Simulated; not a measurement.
# F6K2Ir, PBEsol: a self-consistent calculation at fixed positions

Program: an electronic-structure code (development build), plane waves with its own PAW datasets. The cell is strained, with displaced atoms. It was generated, and needn't be a real material.

## Input

Lengths are in Å, energies in eV and positions fractional. Keys for the starting density, mixing and convergence are left out.

```yaml
crystal:
  lattice:
    - [5.904118, -0.060311, -0.019975]
    - [-3.00429, 5.103089, 0.01537]
    - [-0.016048, 0.004993, 4.682833]
  atoms:
    - { symbol: F, position: [0.188196, 0.852774, 0.220911] }
    - { symbol: F, position: [0.156915, 0.376975, 0.229694] }
    - { symbol: F, position: [0.674359, 0.843338, 0.225696] }
    - { symbol: F, position: [0.823678, 0.16133, 0.778915] }
    - { symbol: F, position: [0.321262, 0.152849, 0.791801] }
    - { symbol: F, position: [0.826106, 0.677818, 0.820307] }
    - { symbol: K, position: [0.326612, 0.634698, 0.715334] }
    - { symbol: K, position: [0.635615, 0.304185, 0.304342] }
    - { symbol: Ir, position: [0.006711, 0.011401, 0.006509] }
kpoints:
  mp_grid: { grid: [4, 4, 4], shift: [0.5, 0.5, 0.5] }
magnetization:
  spin_polarized: false
scf:
  occupations: { method: fermi_dirac }
  lower_state_search: "off"
hamiltonian:
  pseudopotentials: { kind: paw }
  xc: pbesol
basis:
  ecutwfc: 420
```

## Result

- Free energy: -19636.0954 eV per cell, -2181.7884 eV per atom (its zero depends on the PAW datasets)
- Energy extrapolated to zero smearing: -19635.9715 eV per cell
- Valence electrons: 77
- k-points at the start of the run: 32
- Spin: not polarised

Electrons near each atom are the smooth valence density's integral over a sphere (radii in Å: F 0.96, K 1.40, Ir 1.40). The spheres may overlap, only waves up to 11 Å⁻¹ are summed, and the values aren't ionic charges.

| Atom | Electrons |
|---|---|
| F 1 | 6.66 |
| F 2 | 6.63 |
| F 3 | 6.68 |
| F 4 | 6.66 |
| F 5 | 6.72 |
| F 6 | 6.70 |
| K 7 | 7.82 |
| K 8 | 7.81 |
| Ir 9 | 16.31 |

Long-wave Fourier components of the smooth valence density, as the integral over the cell of the density times exp(-iG·r), in electrons:

| h k l | d, Å | Re | Im |
|---|---|---|---|
| 1 -1 0 | 5.148 | 12.3 | 2.06 |
| 0 1 0 | 5.072 | 13.7 | -1.28 |
| 1 0 0 | 5.057 | 11.8 | -1.46 |
| 0 0 1 | 4.683 | 17.8 | -1.09 |
| 1 -1 -1 | 3.476 | 13.8 | -3.13 |
| 1 -1 1 | 3.452 | 14.1 | 1.13 |
| 1 0 -1 | 3.444 | 14.9 | -0.16 |
| 0 1 1 | 3.444 | 14.0 | 0.40 |
| 0 1 -1 | 3.437 | 12.2 | 2.13 |
| 1 0 1 | 3.428 | 13.0 | 0.49 |
| 1 -2 0 | 2.960 | 9.33 | -6.44 |
| 2 -1 0 | 2.951 | 8.16 | 3.43 |
| 1 1 0 | 2.909 | 7.97 | 2.05 |
| 2 -2 0 | 2.574 | -13.0 | -1.70 |

This state isn't known to be the ground state.
